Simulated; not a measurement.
# Na4Mg2P4O2, PBE: a self-consistent calculation at fixed positions

Program: an electronic-structure code (development build), plane waves with its own PAW datasets. The cell is a known structure type with other elements put in, then strained and with its atoms displaced. It was generated, and needn't be a real material.

## Input

Lengths are in Å, energies in eV and positions fractional. Keys for the starting density, mixing and convergence are left out.

```yaml
crystal:
  lattice:
    - [-0.004013, 4.028443, 0.001516]
    - [7.190394, -2.021382, -0.003252]
    - [-0.953685, 2.012485, -7.140716]
  atoms:
    - { symbol: Na, position: [0.18675, 0.953683, 0.687438] }
    - { symbol: Na, position: [0.863841, 0.04436, 0.313254] }
    - { symbol: Na, position: [0.158239, 0.656666, 0.272049] }
    - { symbol: Na, position: [0.843229, 0.377842, 0.735965] }
    - { symbol: Mg, position: [0.469564, 0.718469, 0.861176] }
    - { symbol: Mg, position: [0.541833, 0.273266, 0.138904] }
    - { symbol: P, position: [0.133488, 0.259259, 0.997017] }
    - { symbol: P, position: [0.828139, 0.715748, 0.027622] }
    - { symbol: P, position: [0.530891, 0.655496, 0.563435] }
    - { symbol: P, position: [0.451931, 0.370201, 0.467486] }
    - { symbol: O, position: [0.297038, 0.945748, 0.376602] }
    - { symbol: O, position: [0.716276, 0.074178, 0.635024] }
kpoints:
  mp_grid: { grid: [5, 3, 3], shift: [0.5, 0.0, 0.0] }
magnetization:
  spin_polarized: false
scf:
  occupations: { method: fermi_dirac }
  lower_state_search: "off"
hamiltonian:
  pseudopotentials: { kind: paw }
  xc: pbe
basis:
  ecutwfc: 420
```

## Result

- Free energy: -13946.2113 eV per cell, -1162.1843 eV per atom (its zero depends on the PAW datasets)
- Energy extrapolated to zero smearing: -13946.0795 eV per cell
- Valence electrons: 88
- k-points at the start of the run: 23
- Spin: not polarised

Electrons near each atom are the smooth valence density's integral over a sphere (radii in Å: Na 1.40, Mg 1.40, P 1.39, O 0.95). The spheres may overlap, only waves up to 11 Å⁻¹ are summed, and the values aren't ionic charges.

| Atom | Electrons |
|---|---|
| Na 1 | 8.63 |
| Na 2 | 8.58 |
| Na 3 | 8.53 |
| Na 4 | 8.48 |
| Mg 5 | 9.57 |
| Mg 6 | 9.45 |
| P 7 | 4.47 |
| P 8 | 4.47 |
| P 9 | 4.65 |
| P 10 | 4.52 |
| O 11 | 5.45 |
| O 12 | 5.42 |

Long-wave Fourier components of the smooth valence density, as its integral over the cell times exp(-iG·r), in electrons:

| h k l | d, Å | Re | Im |
|---|---|---|---|
| 0 0 1 | 7.142 | -4.03 | 0.46 |
| 0 1 0 | 7.126 | 6.66 | 0.84 |
| 0 1 -1 | 5.413 | -7.68 | 1.31 |
| 0 1 1 | 4.742 | -13.2 | -2.22 |
| 1 -1 1 | 3.777 | -0.73 | -1.15 |
| 1 0 0 | 3.774 | -4.10 | -0.50 |
| 1 -1 0 | 3.710 | -9.56 | -1.47 |
| 1 0 1 | 3.705 | -9.23 | -0.34 |
| 0 0 2 | 3.571 | -18.3 | -0.79 |
| 0 2 0 | 3.563 | -3.85 | -1.56 |
| 0 1 -2 | 3.376 | 11.5 | -1.19 |
| 0 2 -1 | 3.370 | -11.3 | -3.38 |
| 1 -2 1 | 3.061 | 31.2 | -0.93 |
| 1 0 -1 | 3.060 | -0.73 | 3.62 |

This state isn't known to be the ground state.
